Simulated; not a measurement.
# O6Ba2Ag2, PBE with spin-orbit coupling: a self-consistent calculation at fixed positions

Program: an electronic-structure code (development build), plane waves with its own PAW datasets. The cell is a known structure type with other elements put in, at an estimated volume. It was generated, and needn't be a real material.

## Input

Lengths are in Å, energies in eV and positions fractional. Keys for the starting density, mixing and convergence are left out.

```yaml
crystal:
  lattice:
    - [4.449433, 0.0, 0.0]
    - [0.0, 5.707529, 0.0]
    - [-1.926279, 0.0, 6.54495]
  atoms:
    - { symbol: O, position: [0.179, 0.012, 0.326] }
    - { symbol: O, position: [0.821, 0.512, 0.674] }
    - { symbol: O, position: [0.821, 0.988, 0.674] }
    - { symbol: O, position: [0.179, 0.488, 0.326] }
    - { symbol: O, position: [0.657, 0.25, 0.108] }
    - { symbol: O, position: [0.343, 0.75, 0.892] }
    - { symbol: Ba, position: [0.3382, 0.25, 0.6888] }
    - { symbol: Ba, position: [0.6618, 0.75, 0.3112] }
    - { symbol: Ag, position: [0.0704, 0.25, 0.1488] }
    - { symbol: Ag, position: [0.9296, 0.75, 0.8512] }
kpoints:
  mp_grid: { grid: [4, 3, 3], shift: [0.0, 0.0, 0.0] }
magnetization:
  noncollinear: true
  spin_orbit: true
scf:
  occupations: { method: fermi_dirac }
hamiltonian:
  pseudopotentials: { kind: paw_fr }
  xc: pbe
basis:
  ecutwfc: 420
```

## Result

- Free energy: -30488.9257 eV per cell, -3048.8926 eV per atom (its zero depends on the PAW datasets)
- Energy extrapolated to zero smearing: -30488.8057 eV per cell
- Valence electrons: 94
- k-points at the start of the run: 14
- Spin: spinor wavefunctions, with every site's spin moment under 0.01 μB

Electrons near each atom are the smooth valence density's integral over a sphere (radii in Å: O 0.95, Ba 1.40, Ag 1.40). The spheres may overlap, only waves up to 11 Å⁻¹ are summed, and the values aren't ionic charges.

| Atom | Electrons |
|---|---|
| O 1 | 5.66 |
| O 2 | 5.66 |
| O 3 | 5.66 |
| O 4 | 5.66 |
| O 5 | 5.61 |
| O 6 | 5.61 |
| Ba 7 | 7.40 |
| Ba 8 | 7.40 |
| Ag 9 | 19.23 |
| Ag 10 | 19.23 |

Long-wave Fourier components of the smooth valence density, as its integral over the cell times exp(-iG·r), in electrons:

| h k l | d, Å | Re | Im |
|---|---|---|---|
| 0 0 1 | 6.545 | 12.8 | 0.00 |
| 0 1 1 | 4.302 | -21.7 | 0.00 |
| 0 1 -1 | 4.302 | 21.7 | 0.00 |
| 1 0 0 | 4.268 | 24.4 | 0.00 |
| 1 0 -1 | 4.152 | 22.3 | 0.00 |
| 1 1 0 | 3.418 | -12.1 | 0.00 |
| 1 -1 0 | 3.418 | 12.1 | 0.00 |
| 1 1 -1 | 3.357 | 23.4 | 0.00 |
| 1 -1 -1 | 3.357 | -23.4 | 0.00 |
| 0 0 2 | 3.272 | -22.5 | 0.00 |
| 1 0 1 | 3.187 | -5.28 | 0.00 |
| 1 0 -2 | 3.045 | -15.6 | 0.00 |
| 0 2 0 | 2.854 | -21.5 | 0.00 |
| 0 1 2 | 2.839 | -34.3 | 0.00 |

This state isn't known to be the ground state.
